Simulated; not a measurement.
# Ta2La2In4, a composed functional: a self-consistent calculation at fixed positions

Program: an electronic-structure code (development build), plane waves with its own PAW datasets. The cell is a known structure type with other elements put in, at an estimated volume. It was generated, and needn't be a real material.

## Input

Lengths are in Å, energies in eV and positions fractional. Keys for the starting density, mixing and convergence are left out.

```yaml
crystal:
  lattice:
    - [4.646146, 0.0, 0.0]
    - [2.323073, -5.38105, 0.0]
    - [0.0, 0.0, -7.47727]
  atoms:
    - { symbol: Ta, position: [0.70764, 0.58472, 0.75] }
    - { symbol: Ta, position: [0.29236, 0.41528, 0.25] }
    - { symbol: La, position: [0.42454, 0.15092, 0.75] }
    - { symbol: La, position: [0.57546, 0.84908, 0.25] }
    - { symbol: In, position: [0.13949, 0.72102, 0.94872] }
    - { symbol: In, position: [0.86051, 0.27898, 0.44872] }
    - { symbol: In, position: [0.86051, 0.27898, 0.05128] }
    - { symbol: In, position: [0.13949, 0.72102, 0.55128] }
kpoints:
  mp_grid: { grid: [3, 2, 2], shift: [0, 0, 0] }
magnetization:
  spin_polarized: false
scf:
  occupations: { method: fermi_dirac }
hamiltonian:
  pseudopotentials: { kind: paw }
  xc: { exchange: pbe, correlation: pbe, exx: { coeff: 0.177 } }
basis:
  ecutwfc: 420
```

## Result

The hybrid ran on the mesh above. Its free energy and density were then corrected to a 4×4×3 mesh, by adding the change that a PBE run showed between the two meshes.

- Free energy: -54766.2791 eV per cell, -6845.7849 eV per atom (its zero depends on the PAW datasets)
- Valence electrons: 100
- k-points at the start of the run: 8
- Spin: not polarised

Electrons near each atom are the smooth valence density's integral over a sphere (radii in Å: Ta 1.40, La 1.40, In 1.40). The spheres may overlap, only waves up to 11 Å⁻¹ are summed, and the values aren't ionic charges.

| Atom | Electrons |
|---|---|
| Ta 1 | 11.19 |
| Ta 2 | 11.19 |
| La 3 | 8.27 |
| La 4 | 8.27 |
| In 5 | 11.72 |
| In 6 | 11.72 |
| In 7 | 11.72 |
| In 8 | 11.72 |

Long-wave Fourier components of the smooth valence density, as its integral over the cell times exp(-iG·r), in electrons:

| h k l | d, Å | Re | Im |
|---|---|---|---|
| 0 1 0 | 5.381 | -16.5 | 0.00 |
| 0 1 1 | 4.368 | -10.9 | 0.00 |
| 0 1 -1 | 4.368 | 10.9 | 0.00 |
| 1 0 0 | 4.266 | 8.72 | 0.00 |
| 1 1 0 | 4.266 | 8.70 | 0.00 |
| 0 0 2 | 3.739 | 1.30 | 0.00 |
| 1 0 1 | 3.705 | -2.05 | 0.00 |
| 1 0 -1 | 3.705 | 2.05 | 0.00 |
| 1 1 1 | 3.705 | 2.05 | 0.00 |
| 1 1 -1 | 3.705 | -2.05 | 0.00 |
| 0 1 2 | 3.070 | 2.24 | 0.00 |
| 0 1 -2 | 3.070 | 2.24 | 0.00 |
| 1 2 0 | 2.840 | -17.5 | 0.00 |
| 1 -1 0 | 2.840 | -17.5 | 0.00 |

This state isn't known to be the ground state.
